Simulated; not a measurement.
# Re2Mn2P2F2, PBE: a self-consistent calculation at fixed positions

Program: an electronic-structure code (development build), plane waves with its own PAW datasets. The cell is a known structure type with other elements put in, then strained and with its atoms displaced. It was generated, and needn't be a real material.

## Input

Lengths are in Å, energies in eV and positions fractional. Keys for the starting density, mixing and convergence are left out.

```yaml
crystal:
  lattice:
    - [3.689931, 0.003447, -0.012884]
    - [0.003447, 3.740893, 0.006513]
    - [-0.029299, 0.014812, 8.442059]
  atoms:
    - { symbol: Re, position: [0.25584, 0.238503, 0.328998] }
    - { symbol: Re, position: [0.749183, 0.750555, 0.669902] }
    - { symbol: Mn, position: [0.248907, 0.743779, 0.005061] }
    - { symbol: Mn, position: [0.756803, 0.256495, 0.999902] }
    - { symbol: P, position: [0.755149, 0.754019, 0.140833] }
    - { symbol: P, position: [0.25225, 0.254701, 0.853553] }
    - { symbol: F, position: [0.256152, 0.748499, 0.502322] }
    - { symbol: F, position: [0.748755, 0.246793, 0.504744] }
kpoints:
  mp_grid: { grid: [5, 5, 2], shift: [0.0, 0.5, 0.0] }
magnetization:
  spin_polarized: false
scf:
  occupations: { method: fermi_dirac }
  lower_state_search: "off"
hamiltonian:
  pseudopotentials: { kind: paw }
  xc: pbe
basis:
  ecutwfc: 420
```

## Result

- Free energy: -32653.2443 eV per cell, -4081.6555 eV per atom (its zero depends on the PAW datasets)
- Energy extrapolated to zero smearing: -32653.0298 eV per cell
- Valence electrons: 84
- k-points at the start of the run: 26
- Spin: not polarised

Electrons near each atom are the smooth valence density's integral over a sphere (radii in Å: Re 1.40, Mn 1.40, P 1.39, F 0.96). The spheres may overlap, only waves up to 11 Å⁻¹ are summed, and the values aren't ionic charges.

| Atom | Electrons |
|---|---|
| Re 1 | 13.01 |
| Re 2 | 13.03 |
| Mn 3 | 15.30 |
| Mn 4 | 15.29 |
| P 5 | 5.14 |
| P 6 | 4.98 |
| F 7 | 6.66 |
| F 8 | 6.66 |

Long-wave Fourier components of the smooth valence density, as its integral over the cell times exp(-iG·r), in electrons:

| h k l | d, Å | Re | Im |
|---|---|---|---|
| 0 0 1 | 8.442 | 7.29 | -0.10 |
| 0 0 2 | 4.221 | 23.6 | -1.44 |
| 0 1 0 | 3.741 | -0.14 | 0.04 |
| 1 0 0 | 3.690 | -0.05 | 0.01 |
| 0 1 1 | 3.425 | -13.5 | -0.66 |
| 0 1 -1 | 3.416 | 10.9 | 0.64 |
| 1 0 -1 | 3.390 | 14.1 | -0.17 |
| 1 0 1 | 3.372 | -12.0 | 0.16 |
| 0 0 3 | 2.814 | 22.3 | -0.24 |
| 0 1 2 | 2.804 | 15.0 | 0.56 |
| 0 1 -2 | 2.795 | -17.0 | -0.19 |
| 1 0 -2 | 2.788 | -14.5 | 0.47 |
| 1 0 2 | 2.768 | 15.2 | -0.05 |
| 1 1 0 | 2.629 | 12.5 | -0.49 |

This state isn't known to be the ground state.
